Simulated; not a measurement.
# Au2CdSr2, a composed functional: a self-consistent calculation at fixed positions

Program: an electronic-structure code (development build), plane waves with its own PAW datasets. The cell is a known structure type with other elements put in, then strained and with its atoms displaced. It was generated, and needn't be a real material.

## Input

Lengths are in Å, energies in eV and positions fractional. Keys for the starting density, mixing and convergence are left out.

```yaml
crystal:
  lattice:
    - [-2.33988, 2.946984, 4.656973]
    - [4.693982, 0.019959, -0.005836]
    - [2.36586, 2.98932, -4.671429]
  atoms:
    - { symbol: Au, position: [0.725012, 0.483211, 0.730217] }
    - { symbol: Au, position: [0.262143, 0.497318, 0.271701] }
    - { symbol: Cd, position: [0.991562, 0.01249, 0.990603] }
    - { symbol: Sr, position: [0.698019, 0.193121, 0.305355] }
    - { symbol: Sr, position: [0.298502, 0.783953, 0.715285] }
kpoints:
  mp_grid: { grid: [4, 4, 4], shift: [0.5, 0.5, 0.0] }
magnetization:
  spin_polarized: false
scf:
  occupations: { method: gaussian, width: 0.0273 }
  lower_state_search: "off"
hamiltonian:
  pseudopotentials: { kind: paw }
  xc: { exchange: r2scan, correlation: pbe }
basis:
  ecutwfc: 500
```

## Result

- Free energy: -41703.3318 eV per cell, -8340.6664 eV per atom (its zero depends on the PAW datasets)
- Energy extrapolated to zero smearing: -41703.3306 eV per cell
- Valence electrons: 78
- k-points at the start of the run: 32
- Spin: not polarised

Electrons near each atom are the smooth valence density's integral over a sphere (radii in Å: Au 1.40, Cd 1.40, Sr 1.40). The spheres may overlap, only waves up to 11 Å⁻¹ are summed, and the values aren't ionic charges.

| Atom | Electrons |
|---|---|
| Au 1 | 17.94 |
| Au 2 | 17.92 |
| Cd 3 | 18.84 |
| Sr 4 | 8.05 |
| Sr 5 | 8.05 |

Long-wave Fourier components of the smooth valence density, as its integral over the cell times exp(-iG·r), in electrons:

| h k l | d, Å | Re | Im |
|---|---|---|---|
| 0 0 1 | 5.018 | 8.96 | 1.30 |
| 1 0 0 | 4.996 | 8.96 | 0.70 |
| 1 0 -1 | 4.661 | 36.4 | 0.47 |
| 1 -1 -1 | 4.197 | -9.47 | 1.61 |
| 0 1 0 | 4.188 | -9.79 | -2.81 |
| 0 1 1 | 3.697 | 8.58 | -0.11 |
| 1 -1 0 | 3.667 | 5.70 | 2.63 |
| 1 0 1 | 2.968 | -0.15 | 0.23 |
| 1 -1 -2 | 2.904 | 24.7 | 0.63 |
| 1 1 0 | 2.890 | 24.0 | 0.65 |
| 0 1 -1 | 2.883 | 22.2 | -0.66 |
| 2 -1 -1 | 2.880 | 21.4 | 1.77 |
| 1 0 -2 | 2.759 | 15.9 | -0.08 |
| 2 0 -1 | 2.748 | 16.9 | 0.96 |

This state isn't known to be the ground state.
